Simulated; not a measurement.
# BeK4Sb2, a composed functional: a self-consistent calculation at fixed positions

Program: an electronic-structure code (development build), plane waves with its own PAW datasets. The cell is disordered. It was generated, and needn't be a real material.

## Input

Lengths are in Å, energies in eV and positions fractional. Keys for the starting density, mixing and convergence are left out.

```yaml
crystal:
  lattice:
    - [5.764951, 0.164634, -0.323303]
    - [-1.618617, 6.589908, -0.3558]
    - [-0.320753, 0.712796, 7.207859]
  atoms:
    - { symbol: Be, position: [0.520272, 0.059066, 0.403455] }
    - { symbol: K, position: [0.043798, 0.825236, 0.093522] }
    - { symbol: K, position: [0.063551, 0.894769, 0.593146] }
    - { symbol: Sb, position: [0.926587, 0.241088, 0.268678] }
    - { symbol: Sb, position: [0.524408, 0.586416, 0.623291] }
    - { symbol: K, position: [0.659854, 0.155642, 0.824315] }
    - { symbol: K, position: [0.46697, 0.472068, 0.16845] }
kpoints:
  mp_grid: { grid: [3, 3, 3], shift: [0.0, 0.5, 0.0] }
magnetization:
  spin_polarized: false
scf:
  occupations: { method: fermi_dirac }
  lower_state_search: "off"
hamiltonian:
  pseudopotentials: { kind: paw }
  xc: { exchange: r2scan, correlation: pbe }
basis:
  ecutwfc: 500
```

## Result

- Free energy: -19260.2348 eV per cell, -2751.4621 eV per atom (its zero depends on the PAW datasets)
- Energy extrapolated to zero smearing: -19260.1830 eV per cell
- Valence electrons: 68
- k-points at the start of the run: 14
- Spin: not polarised

Electrons near each atom are the smooth valence density's integral over a sphere (radii in Å: Be 1.31, K 1.40, Sb 1.40). The spheres may overlap, only waves up to 11 Å⁻¹ are summed, and the values aren't ionic charges.

| Atom | Electrons |
|---|---|
| Be 1 | 1.21 |
| K 2 | 7.83 |
| K 3 | 7.86 |
| Sb 4 | 13.07 |
| Sb 5 | 12.97 |
| K 6 | 7.84 |
| K 7 | 7.86 |

Long-wave Fourier components of the smooth valence density, as its integral over the cell times exp(-iG·r), in electrons:

| h k l | d, Å | Re | Im |
|---|---|---|---|
| 0 0 1 | 7.212 | -5.50 | -4.79 |
| 0 1 0 | 6.644 | -3.23 | -3.19 |
| 1 0 0 | 5.629 | 0.11 | 7.77 |
| 0 1 1 | 4.973 | -8.97 | -2.59 |
| 0 1 -1 | 4.804 | 14.5 | -6.15 |
| 1 -1 0 | 4.803 | 9.91 | 3.35 |
| 1 0 -1 | 4.639 | 5.12 | 16.4 |
| 1 0 1 | 4.260 | 1.45 | -14.6 |
| 1 -1 -1 | 4.196 | -14.2 | -6.35 |
| 1 1 0 | 3.920 | 31.0 | -2.01 |
| 1 -1 1 | 3.825 | -0.79 | -2.34 |
| 0 0 2 | 3.606 | -11.4 | -18.2 |
| 1 1 -1 | 3.505 | 2.08 | 12.1 |
| 1 1 1 | 3.387 | -8.46 | 9.77 |

This state isn't known to be the ground state.
